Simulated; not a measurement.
# Zr2Si4, PBE: a self-consistent calculation at fixed positions

Program: an electronic-structure code (development build), plane waves with its own PAW datasets. The cell is a known structure type with other elements put in, at an estimated volume. It was generated, and needn't be a real material.

## Input

Lengths are in Å, energies in eV and positions fractional. Keys for the starting density, mixing and convergence are left out.

```yaml
crystal:
  lattice:
    - [0.0, 4.031745, 0.0]
    - [4.031745, 0.0, 0.0]
    - [2.015872, 2.015872, -6.300227]
  atoms:
    - { symbol: Zr, position: [0.875, 0.125, 0.75] }
    - { symbol: Zr, position: [0.125, 0.875, 0.25] }
    - { symbol: Si, position: [0.54103, 0.29103, 0.41794] }
    - { symbol: Si, position: [0.29103, 0.54103, 0.91794] }
    - { symbol: Si, position: [0.45897, 0.70897, 0.58206] }
    - { symbol: Si, position: [0.70897, 0.45897, 0.08206] }
kpoints:
  mp_grid: { grid: [5, 5, 3], shift: [0.5, 0.5, 0.0] }
magnetization:
  spin_polarized: false
scf:
  occupations: { method: gaussian, width: 0.1184 }
  lower_state_search: "off"
hamiltonian:
  pseudopotentials: { kind: paw }
  xc: pbe
basis:
  ecutwfc: 420
```

## Result

- Free energy: -10911.7249 eV per cell, -1818.6208 eV per atom (its zero depends on the PAW datasets)
- Energy extrapolated to zero smearing: -10911.7119 eV per cell
- Valence electrons: 40
- k-points at the start of the run: 24
- Spin: not polarised

Electrons near each atom are the smooth valence density's integral over a sphere (radii in Å: Zr 1.40, Si 1.40). The spheres may overlap, only waves up to 11 Å⁻¹ are summed, and the values aren't ionic charges.

| Atom | Electrons |
|---|---|
| Zr 1 | 9.98 |
| Zr 2 | 9.98 |
| Si 3 | 3.97 |
| Si 4 | 3.97 |
| Si 5 | 3.97 |
| Si 6 | 3.97 |

Long-wave Fourier components of the smooth valence density, as its integral over the cell times exp(-iG·r), in electrons:

| h k l | d, Å | Re | Im |
|---|---|---|---|
| 0 1 0 | 3.840 | 6.07 | 0.00 |
| 0 1 1 | 3.840 | 6.07 | 0.00 |
| 1 0 0 | 3.840 | 6.07 | 0.00 |
| 1 0 1 | 3.840 | -6.07 | 0.00 |
| 0 0 2 | 3.150 | -9.82 | 0.00 |
| 0 1 2 | 2.909 | -8.02 | 0.00 |
| 0 1 -1 | 2.909 | -8.01 | 0.00 |
| 1 0 2 | 2.909 | -8.02 | 0.00 |
| 1 0 -1 | 2.909 | 8.01 | 0.00 |
| 1 1 0 | 2.597 | 11.1 | 0.00 |
| 1 1 2 | 2.597 | -11.1 | 0.00 |
| 1 -1 1 | 2.597 | -11.1 | 0.00 |
| 1 -1 -1 | 2.597 | 11.1 | 0.00 |
| 0 1 3 | 2.137 | -5.32 | 0.00 |

This state isn't known to be the ground state.
